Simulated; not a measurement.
# Cu2Al2O4, a composed functional: a self-consistent calculation at fixed positions

Program: an electronic-structure code (development build), plane waves with its own PAW datasets. The cell is strained, with displaced atoms. It was generated, and needn't be a real material.

## Input

Lengths are in Å, energies in eV and positions fractional. Keys for the starting density, mixing and convergence are left out.

```yaml
crystal:
  lattice:
    - [2.767028, -0.029144, 0.006304]
    - [-1.408753, 2.531773, -0.02064]
    - [0.025207, -0.080752, 10.887236]
  atoms:
    - { symbol: Cu, position: [0.328242, 0.668, 0.247925] }
    - { symbol: Cu, position: [0.662037, 0.325248, 0.7593] }
    - { symbol: Al, position: [0.986385, 0.991289, 0.000976] }
    - { symbol: Al, position: [0.999754, 0.011438, 0.500464] }
    - { symbol: O, position: [0.352478, 0.698319, 0.08435] }
    - { symbol: O, position: [0.671771, 0.341508, 0.586231] }
    - { symbol: O, position: [0.349801, 0.696052, 0.414334] }
    - { symbol: O, position: [0.675036, 0.356762, 0.913357] }
kpoints:
  mp_grid: { grid: [5, 5, 1], shift: [0, 0, 0] }
magnetization:
  spin_polarized: false
scf:
  occupations: { method: fermi_dirac }
hamiltonian:
  pseudopotentials: { kind: paw }
  xc:
    exchange: pbe
    correlation: pbe
    exx: { coeff: 0.319, omega: 0.19 }
basis:
  ecutwfc: 420
```

## Result

The hybrid ran on the mesh above. Its free energy and density were then corrected to a 7×7×2 mesh, by adding the change that a PBE run showed between the two meshes.

- Free energy: -16599.4701 eV per cell, -2074.9338 eV per atom (its zero depends on the PAW datasets)
- Valence electrons: 68
- k-points at the start of the run: 13
- Spin: not polarised

Electrons near each atom are the smooth valence density's integral over a sphere (radii in Å: Cu 1.40, Al 1.40, O 0.95). The spheres may overlap, only waves up to 11 Å⁻¹ are summed, and the values aren't ionic charges.

| Atom | Electrons |
|---|---|
| Cu 1 | 19.27 |
| Cu 2 | 19.46 |
| Al 3 | 4.31 |
| Al 4 | 4.24 |
| O 5 | 6.00 |
| O 6 | 5.93 |
| O 7 | 5.96 |
| O 8 | 6.04 |

Long-wave Fourier components of the smooth valence density, as the integral over the cell of the density times exp(-iG·r), in electrons:

| h k l | d, Å | Re | Im |
|---|---|---|---|
| 0 0 1 | 10.886 | 1.32 | 0.06 |
| 0 0 2 | 5.443 | -20.5 | 1.59 |
| 0 0 3 | 3.629 | -3.28 | 0.21 |
| 0 0 4 | 2.722 | 18.9 | -2.64 |
| 0 1 0 | 2.517 | -19.6 | 0.83 |
| 0 1 -1 | 2.460 | -30.9 | 0.29 |
| 1 -1 0 | 2.446 | -21.5 | -0.65 |
| 0 1 1 | 2.444 | 29.4 | -0.85 |
| 1 0 0 | 2.404 | -20.9 | 0.25 |
| 1 -1 1 | 2.392 | 28.4 | 0.05 |
| 1 -1 -1 | 2.381 | -28.9 | -1.25 |
| 1 0 -1 | 2.349 | 28.1 | 0.73 |
| 1 0 1 | 2.346 | -29.1 | 0.37 |
| 0 1 -2 | 2.297 | 7.46 | 1.59 |

This state isn't known to be the ground state.
